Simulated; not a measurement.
# LuH2, r2SCAN: a self-consistent calculation at fixed positions

Program: an electronic-structure code (development build), plane waves with its own PAW datasets. The cell is a known structure type with other elements put in, then strained and with its atoms displaced. It was generated, and needn't be a real material.

## Input

Lengths are in Å, energies in eV and positions fractional. Keys for the starting density, mixing and convergence are left out.

```yaml
crystal:
  lattice:
    - [0.002572, 2.626893, 2.570928]
    - [2.622233, -0.016114, 2.589613]
    - [2.641138, 2.664484, -0.035018]
  atoms:
    - { symbol: Lu, position: [0.955515, 0.025874, 0.009323] }
    - { symbol: H, position: [0.249383, 0.250419, 0.24434] }
    - { symbol: H, position: [0.727378, 0.758461, 0.735117] }
kpoints:
  mp_grid: { grid: [6, 6, 6], shift: [0.0, 0.5, 0.5] }
magnetization:
  spin_polarized: false
scf:
  occupations: { method: fermi_dirac }
  lower_state_search: "off"
hamiltonian:
  pseudopotentials: { kind: paw }
  xc: r2scan
basis:
  ecutwfc: 500
```

## Result

- Free energy: -14777.6442 eV per cell, -4925.8814 eV per atom (its zero depends on the PAW datasets)
- Energy extrapolated to zero smearing: -14777.6299 eV per cell
- Valence electrons: 27
- k-points at the start of the run: 108
- Spin: not polarised

Electrons near each atom are the smooth valence density's integral over a sphere (radii in Å: Lu 1.40, H 0.66). The spheres may overlap, only waves up to 11 Å⁻¹ are summed, and the values aren't ionic charges.

| Atom | Electrons |
|---|---|
| Lu 1 | 22.80 |
| H 2 | 0.68 |
| H 3 | 0.68 |

Long-wave Fourier components of the smooth valence density, as its integral over the cell times exp(-iG·r), in electrons:

| h k l | d, Å | Re | Im |
|---|---|---|---|
| 0 0 1 | 3.069 | 17.3 | -1.02 |
| 0 1 0 | 3.039 | 17.1 | -2.79 |
| 1 1 1 | 3.014 | 17.2 | 1.01 |
| 1 0 0 | 3.011 | 16.4 | 4.72 |
| 1 0 1 | 2.653 | 14.2 | 3.31 |
| 0 1 1 | 2.630 | 14.1 | -3.54 |
| 1 1 0 | 2.597 | 14.3 | 1.78 |
| 1 1 2 | 1.875 | 12.6 | 0.15 |
| 0 1 -1 | 1.875 | 12.6 | -1.30 |
| 1 -1 0 | 1.861 | 11.4 | 5.06 |
| 1 0 -1 | 1.854 | 11.8 | 3.84 |
| 1 2 1 | 1.843 | 12.3 | -1.13 |
| 2 1 1 | 1.837 | 11.6 | 3.95 |
| 1 0 2 | 1.609 | 9.55 | 1.57 |

This state isn't known to be the ground state.
